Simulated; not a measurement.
# NiCo2Si2, PBE with spin-orbit coupling: a self-consistent calculation at fixed positions

Program: an electronic-structure code (development build), plane waves with its own PAW datasets. The cell is a known structure type with other elements put in, at an estimated volume. It was generated, and needn't be a real material.

## Input

Lengths are in Å, energies in eV and positions fractional. Keys for the starting density, mixing and convergence are left out.

```yaml
crystal:
  lattice:
    - [0.0, 0.0, 3.32644446]
    - [3.69779235, -2.37976723, 1.66322173]
    - [3.69779235, 2.37976723, -1.66322173]
  atoms:
    - { symbol: Ni, position: [0.0, 0.0, 0.0], spin: 2, spin_axis: [0.0, 0.0, 1.0] }
    - { symbol: Co, position: [0.5, 0.7, 0.7], spin: 3, spin_axis: [0.0, 0.0, 1.0] }
    - { symbol: Co, position: [0.5, 0.3, 0.3], spin: 3, spin_axis: [0.0, 0.0, 1.0] }
    - { symbol: Si, position: [0.8, 0.7, 0.3] }
    - { symbol: Si, position: [0.2, 0.3, 0.7] }
kpoints:
  mp_grid: { grid: [7, 5, 5], shift: [0.5, 0.5, 0.5] }
magnetization:
  noncollinear: true
  spin_orbit: true
scf:
  occupations: { method: cold, width: 0.0304 }
hamiltonian:
  pseudopotentials: { kind: paw_fr }
  xc: pbe
basis:
  ecutwfc: 420
```

## Result

The moments were held by a constraint that the input above leaves out: spin_locking {"lock_directions": true}.

- Free energy: -17363.7709 eV per cell, -3472.7542 eV per atom (its zero depends on the PAW datasets)
- Energy extrapolated to zero smearing: -17363.7708 eV per cell
- Valence electrons: 60
- k-points at the start of the run: 54
- Spin: spinor wavefunctions
- Total spin moment of the cell: about (0.0, 0.0, 0.2) μB

Electrons near each atom are the smooth valence density's integral over a sphere (radii in Å: Ni 1.38, Co 1.39, Si 1.40). The spheres may overlap, only waves up to 11 Å⁻¹ are summed, and the values aren't ionic charges. The spin moments are the program's own, under a smooth weight round each atom that overlaps its neighbours', so an atom can show some of a neighbour's spin and they needn't add up to the total.

| Atom | Electrons | Spin moment (x, y, z), μB |
|---|---|---|
| Ni 1 | 18.32 | 0.00, 0.00, -0.01 |
| Co 2 | 16.79 | 0.00, 0.00, 0.10 |
| Co 3 | 16.79 | 0.00, 0.00, 0.10 |
| Si 4 | 4.45 | 0.00, 0.00, 0.00 |
| Si 5 | 4.45 | 0.00, 0.00, 0.00 |

Long-wave Fourier components of the smooth valence density, as its integral over the cell times exp(-iG·r), in electrons:

| h k l | d, Å | Re | Im |
|---|---|---|---|
| 0 0 1 | 4.002 | 5.19 | 0.00 |
| 0 1 0 | 4.002 | 5.19 | 0.00 |
| 0 1 1 | 3.698 | -4.04 | 0.00 |
| 1 0 -1 | 3.034 | 19.3 | 0.00 |
| 1 1 0 | 3.034 | 19.3 | 0.00 |
| 1 0 0 | 2.727 | -10.4 | 0.00 |
| 1 1 -1 | 2.727 | -10.4 | 0.00 |
| 0 1 -1 | 2.380 | 33.3 | 0.00 |
| 1 0 -2 | 2.195 | 28.1 | 0.00 |
| 1 2 0 | 2.195 | 28.1 | 0.00 |
| 1 1 1 | 2.195 | 28.1 | 0.00 |
| 1 -1 -1 | 2.195 | 28.1 | 0.00 |
| 0 1 2 | 2.189 | 27.8 | 0.00 |
| 0 2 1 | 2.189 | 27.8 | 0.00 |
